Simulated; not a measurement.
# Ba4Bi4Zn2, a composed functional: a self-consistent calculation at fixed positions

Program: an electronic-structure code (development build), plane waves with its own PAW datasets. The cell is strained, with displaced atoms. It was generated, and needn't be a real material.

## Input

Lengths are in Å, energies in eV and positions fractional. Keys for the starting density, mixing and convergence are left out.

```yaml
crystal:
  lattice:
    - [-0.030529, -0.036732, 6.918581]
    - [7.019625, -3.752065, 3.447306]
    - [6.964218, 3.582968, -3.508996]
  atoms:
    - { symbol: Ba, position: [0.292457, 0.060867, 0.678385] }
    - { symbol: Ba, position: [0.695975, 0.931777, 0.332456] }
    - { symbol: Ba, position: [0.20933, 0.64215, 0.087349] }
    - { symbol: Ba, position: [0.791743, 0.339562, 0.947175] }
    - { symbol: Bi, position: [0.292639, 0.832314, 0.393824] }
    - { symbol: Bi, position: [0.715226, 0.166699, 0.604807] }
    - { symbol: Bi, position: [0.206822, 0.396103, 0.838678] }
    - { symbol: Bi, position: [0.808715, 0.604829, 0.188053] }
    - { symbol: Zn, position: [0.286995, 0.485273, 0.494365] }
    - { symbol: Zn, position: [0.752112, 0.510101, 0.498022] }
kpoints:
  mp_grid: { grid: [2, 2, 2], shift: [0, 0, 0] }
magnetization:
  spin_polarized: false
scf:
  occupations: { method: fermi_dirac }
hamiltonian:
  pseudopotentials: { kind: paw }
  xc: { exchange: pbe, correlation: pbe, exx: { coeff: 0.203 } }
basis:
  ecutwfc: 420
```

## Result

The hybrid ran on the mesh above. Its free energy and density were then corrected to a 4×3×3 mesh, by adding the change that a PBE run showed between the two meshes.

- Free energy: -80044.6411 eV per cell, -8004.4641 eV per atom (its zero depends on the PAW datasets)
- Valence electrons: 124
- k-points at the start of the run: 8
- Spin: not polarised

Electrons near each atom are the smooth valence density's integral over a sphere (radii in Å: Ba 1.40, Bi 1.40, Zn 1.40). The spheres may overlap, only waves up to 11 Å⁻¹ are summed, and the values aren't ionic charges.

| Atom | Electrons |
|---|---|
| Ba 1 | 7.34 |
| Ba 2 | 7.37 |
| Ba 3 | 7.39 |
| Ba 4 | 7.35 |
| Bi 5 | 13.02 |
| Bi 6 | 13.04 |
| Bi 7 | 13.03 |
| Bi 8 | 13.07 |
| Zn 9 | 11.26 |
| Zn 10 | 11.22 |

Long-wave Fourier components of the smooth valence density, as its integral over the cell times exp(-iG·r), in electrons:

| h k l | d, Å | Re | Im |
|---|---|---|---|
| 0 1 1 | 6.990 | 26.7 | 0.56 |
| 0 1 0 | 6.533 | -24.4 | -0.41 |
| 0 0 1 | 6.406 | -24.0 | -2.84 |
| 1 0 -1 | 6.223 | 3.88 | -1.37 |
| 1 1 0 | 6.178 | -2.23 | 0.59 |
| 1 1 -1 | 5.047 | -3.01 | 0.40 |
| 1 0 0 | 4.994 | -1.06 | -0.12 |
| 1 2 0 | 4.112 | 22.0 | -3.58 |
| 1 -1 -1 | 4.108 | 16.1 | -0.20 |
| 1 0 -2 | 4.073 | -23.8 | 1.87 |
| 1 1 1 | 4.020 | -19.5 | 2.61 |
| 0 2 1 | 3.971 | -18.6 | 0.53 |
| 0 1 2 | 3.885 | -20.0 | -4.71 |
| 1 -1 -2 | 3.881 | 4.33 | 0.30 |

This state isn't known to be the ground state.
